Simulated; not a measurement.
# Rb2, a composed functional: a self-consistent calculation at fixed positions

Program: an electronic-structure code (development build), plane waves with its own PAW datasets. The system is an isolated atom, molecule or cluster in a periodic box.

## Input

Lengths are in Å, energies in eV and positions fractional. Keys for the starting density, mixing and convergence are left out.

```yaml
crystal:
  lattice:
    - [11.833408, 0.0, 0.0]
    - [0.0, 11.833408, 0.0]
    - [0.0, 0.0, 11.833408]
  atoms:
    - { symbol: Rb, position: [0.5, 0.5, 0.311188275], spin: 1.0 }
    - { symbol: Rb, position: [0.5, 0.5, 0.688811725], spin: 1.0 }
kpoints:
  mp_grid: { grid: [1, 1, 1], shift: [0.0, 0.0, 0.0] }
magnetization:
  spin_polarized: true
scf:
  occupations: { method: fermi_dirac, width: 0.0266 }
hamiltonian:
  pseudopotentials: { kind: paw }
  xc: { exchange: rpw86, correlation: vwn5 }
basis:
  ecutwfc: 420
```

## Result

- Free energy: -6692.8134 eV per cell, -3346.4067 eV per atom (its zero depends on the PAW datasets)
- Energy extrapolated to zero smearing: -6692.8134 eV per cell
- Valence electrons: 18
- k-points at the start of the run: 1
- Spin: collinear, with every site's spin moment under 0.01 μB

Electrons near each atom are the smooth valence density's integral over a sphere (radii in Å: Rb 1.40). The spheres may overlap, only waves up to 11 Å⁻¹ are summed, and the values aren't ionic charges.

| Atom | Electrons |
|---|---|
| Rb 1 | 7.40 |
| Rb 2 | 7.40 |

Long-wave Fourier components of the smooth valence density, as its integral over the cell times exp(-iG·r), in electrons:

| h k l | d, Å | Re | Im |
|---|---|---|---|
| 0 0 1 | 11.833 | -6.36 | 0.00 |
| 0 1 0 | 11.833 | -16.7 | 0.00 |
| 1 0 0 | 11.833 | -16.7 | 0.00 |
| 0 1 1 | 8.367 | 5.93 | 0.00 |
| 0 1 -1 | 8.367 | 5.93 | 0.00 |
| 1 0 1 | 8.367 | 5.93 | 0.00 |
| 1 0 -1 | 8.367 | 5.93 | 0.00 |
| 1 1 0 | 8.367 | 15.7 | 0.00 |
| 1 -1 0 | 8.367 | 15.7 | 0.00 |
| 1 1 1 | 6.832 | -5.58 | 0.00 |
| 1 1 -1 | 6.832 | -5.58 | 0.00 |
| 1 -1 1 | 6.832 | -5.58 | 0.00 |
| 1 -1 -1 | 6.832 | -5.58 | 0.00 |
| 0 0 2 | 5.917 | -9.73 | 0.00 |

This state isn't known to be the ground state.
